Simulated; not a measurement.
# Pb2BaAl2, PBE: a self-consistent calculation at fixed positions

Program: an electronic-structure code (development build), plane waves with its own PAW datasets. The cell is a known structure type with other elements put in, then strained and with its atoms displaced. It was generated, and needn't be a real material.

## Input

Lengths are in Å, energies in eV and positions fractional. Keys for the starting density, mixing and convergence are left out.

```yaml
crystal:
  lattice:
    - [0.072395, 4.519439, 0.071673]
    - [4.544862, 0.072395, -0.018167]
    - [2.331418, 2.206004, -5.688828]
  atoms:
    - { symbol: Pb, position: [0.428634, 0.466145, 0.220332] }
    - { symbol: Pb, position: [0.561095, 0.656572, 0.778735] }
    - { symbol: Ba, position: [0.95701, 0.0199, 0.039522] }
    - { symbol: Al, position: [0.767336, 0.241918, 0.467232] }
    - { symbol: Al, position: [0.286556, 0.726073, 0.536154] }
kpoints:
  mp_grid: { grid: [4, 4, 3], shift: [0.0, 0.5, 0.5] }
magnetization:
  spin_polarized: false
scf:
  occupations: { method: fermi_dirac }
  lower_state_search: "off"
hamiltonian:
  pseudopotentials: { kind: paw }
  xc: pbe
basis:
  ecutwfc: 420
```

## Result

- Free energy: -30834.0295 eV per cell, -6166.8059 eV per atom (its zero depends on the PAW datasets)
- Energy extrapolated to zero smearing: -30833.9943 eV per cell
- Valence electrons: 44
- k-points at the start of the run: 24
- Spin: not polarised

Electrons near each atom are the smooth valence density's integral over a sphere (radii in Å: Pb 1.40, Ba 1.40, Al 1.40). The spheres may overlap, only waves up to 11 Å⁻¹ are summed, and the values aren't ionic charges.

| Atom | Electrons |
|---|---|
| Pb 1 | 12.50 |
| Pb 2 | 12.54 |
| Ba 3 | 7.51 |
| Al 4 | 2.15 |
| Al 5 | 2.35 |

Long-wave Fourier components of the smooth valence density, as its integral over the cell times exp(-iG·r), in electrons:

| h k l | d, Å | Re | Im |
|---|---|---|---|
| 0 0 1 | 5.713 | 7.34 | -1.71 |
| 1 0 0 | 4.246 | -13.0 | 0.95 |
| 0 1 1 | 4.234 | -8.28 | 3.14 |
| 0 1 0 | 4.209 | -9.83 | 5.47 |
| 1 0 1 | 4.155 | -4.95 | -0.39 |
| 1 1 1 | 3.256 | 16.8 | -5.50 |
| 1 -1 0 | 3.152 | 16.4 | 8.08 |
| 1 0 -1 | 2.958 | 6.13 | 1.75 |
| 0 1 2 | 2.931 | 10.8 | -4.93 |
| 0 1 -1 | 2.906 | 8.81 | -1.80 |
| 1 0 2 | 2.867 | 12.7 | -0.20 |
| 0 0 2 | 2.857 | -10.0 | -1.55 |
| 1 1 0 | 2.849 | 10.8 | -2.21 |
| 1 1 2 | 2.808 | 0.89 | -0.18 |

This state isn't known to be the ground state.
